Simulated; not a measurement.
# Pd4As4Se4, PBE +U: a self-consistent calculation at fixed positions

Program: an electronic-structure code (development build), plane waves with its own PAW datasets. The cell is a slab in vacuum. It was generated, and needn't be a real material.

## Input

Lengths are in Å, energies in eV and positions fractional. Keys for the starting density, mixing and convergence are left out.

```yaml
crystal:
  lattice:
    - [5.950458, 0.0, 0.0]
    - [-0.22866, -6.054051, 0.0]
    - [0.0, 0.0, 18.912467]
  atoms:
    - { symbol: Pd, position: [0.033804, 0.048814, 0.234404] }
    - { symbol: Pd, position: [0.545331, 0.533825, 0.236716] }
    - { symbol: Pd, position: [0.504591, 0.021904, 0.080048] }
    - { symbol: Pd, position: [0.016307, 0.52272, 0.074726] }
    - { symbol: As, position: [0.634098, 0.63673, 0.113525] }
    - { symbol: As, position: [0.891579, 0.125319, 0.0461] }
    - { symbol: As, position: [0.13435, 0.423333, 0.199591] }
    - { symbol: As, position: [0.425772, 0.924948, 0.270577] }
    - { symbol: Se, position: [0.387386, 0.394899, 0.040554] }
    - { symbol: Se, position: [0.125977, 0.90121, 0.115492] }
    - { symbol: Se, position: [0.916429, 0.664235, 0.275453] }
    - { symbol: Se, position: [0.650002, 0.148455, 0.197611] }
kpoints:
  mp_grid: { grid: [3, 3, 1], shift: [0.0, 0.5, 0.0] }
magnetization:
  spin_polarized: true
scf:
  occupations: { method: fermi_dirac, width: 0.0209 }
hamiltonian:
  pseudopotentials: { kind: paw }
  xc: pbe
  hubbard:
    projectors: all-electron-ortho-atomic
    sites: [{ species: Pd, l: d, u_eff: 1.63 }]
basis:
  ecutwfc: 420
```

## Result

- Free energy: -69191.1256 eV per cell, -5765.9271 eV per atom (its zero depends on the PAW datasets)
- Energy extrapolated to zero smearing: -69191.1184 eV per cell
- Valence electrons: 196
- k-points at the start of the run: 5
- Spin: collinear, with every site's spin moment under 0.01 μB

Electrons near each atom are the smooth valence density's integral over a sphere (radii in Å: Pd 1.40, As 1.40, Se 1.40). The spheres may overlap, only waves up to 11 Å⁻¹ are summed, and the values aren't ionic charges.

| Atom | Electrons |
|---|---|
| Pd 1 | 17.50 |
| Pd 2 | 17.43 |
| Pd 3 | 17.52 |
| Pd 4 | 17.47 |
| As 5 | 14.03 |
| As 6 | 13.99 |
| As 7 | 14.04 |
| As 8 | 13.96 |
| Se 9 | 15.06 |
| Se 10 | 15.21 |
| Se 11 | 15.06 |
| Se 12 | 15.20 |

Long-wave Fourier components of the smooth valence density, as the integral over the cell of the density times exp(-iG·r), in electrons:

| h k l | d, Å | Re | Im |
|---|---|---|---|
| 0 0 1 | 18.913 | 92.5 | -140 |
| 0 0 2 | 9.456 | -37.1 | -88.3 |
| 0 0 3 | 6.304 | -12.7 | -3.37 |
| 0 1 0 | 6.054 | 1.87 | -0.51 |
| 1 0 0 | 5.946 | 1.76 | 1.58 |
| 0 1 1 | 5.766 | 5.92 | -15.3 |
| 0 1 -1 | 5.766 | -8.18 | -8.76 |
| 1 0 1 | 5.673 | 3.16 | -3.52 |
| 1 0 -1 | 5.673 | -2.84 | -0.07 |
| 0 1 2 | 5.099 | -11.2 | -15.4 |
| 0 1 -2 | 5.099 | 3.54 | -13.4 |
| 1 0 2 | 5.034 | -1.64 | -5.27 |
| 1 0 -2 | 5.034 | -0.47 | -4.13 |
| 0 0 4 | 4.728 | 32.7 | -35.9 |

This state isn't known to be the ground state.
